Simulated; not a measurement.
# BO2, r2SCAN: a self-consistent calculation at fixed positions

Program: an electronic-structure code (development build), plane waves with its own PAW datasets. The cell is a known structure type with other elements put in, at an estimated volume. It was generated, and needn't be a real material.

## Input

Lengths are in Å, energies in eV and positions fractional. Keys for the starting density, mixing and convergence are left out.

```yaml
crystal:
  lattice:
    - [0.0, 2.132391, 2.132391]
    - [2.132391, 0.0, 2.132391]
    - [2.132391, 2.132391, 0.0]
  atoms:
    - { symbol: B, position: [0.0, 0.0, 0.0] }
    - { symbol: O, position: [0.25, 0.25, 0.25] }
    - { symbol: O, position: [0.75, 0.75, 0.75] }
kpoints:
  mp_grid: { grid: [7, 7, 7], shift: [0.0, 0.0, 0.0] }
magnetization:
  spin_polarized: false
scf:
  occupations: { method: fermi_dirac }
  lower_state_search: "off"
hamiltonian:
  pseudopotentials: { kind: paw }
  xc: r2scan
basis:
  ecutwfc: 500
```

## Result

- Free energy: -1287.3558 eV per cell, -429.1186 eV per atom (its zero depends on the PAW datasets)
- Energy extrapolated to zero smearing: -1287.3321 eV per cell
- Valence electrons: 15
- k-points at the start of the run: 20
- Spin: not polarised

Electrons near each atom are the smooth valence density's integral over a sphere (radii in Å: B 1.15, O 0.95). The spheres may overlap, only waves up to 11 Å⁻¹ are summed, and the values aren't ionic charges.

| Atom | Electrons |
|---|---|
| B 1 | 2.83 |
| O 2 | 5.70 |
| O 3 | 5.70 |

Long-wave Fourier components of the smooth valence density, as its integral over the cell times exp(-iG·r), in electrons:

| h k l | d, Å | Re | Im |
|---|---|---|---|
| 0 0 1 | 2.462 | 0.72 | 0.00 |
| 0 1 0 | 2.462 | 0.72 | 0.00 |
| 1 0 0 | 2.462 | 0.72 | 0.00 |
| 1 1 1 | 2.462 | 0.72 | 0.00 |
| 0 1 1 | 2.132 | -6.11 | 0.00 |
| 1 0 1 | 2.132 | -6.11 | 0.00 |
| 1 1 0 | 2.132 | -6.11 | 0.00 |
| 0 1 -1 | 1.508 | 3.70 | 0.00 |
| 1 0 -1 | 1.508 | 3.70 | 0.00 |
| 1 1 2 | 1.508 | 3.70 | 0.00 |
| 1 -1 0 | 1.508 | 3.70 | 0.00 |
| 1 2 1 | 1.508 | 3.70 | 0.00 |
| 2 1 1 | 1.508 | 3.70 | 0.00 |
| 0 1 2 | 1.286 | -0.11 | 0.00 |

This state isn't known to be the ground state.
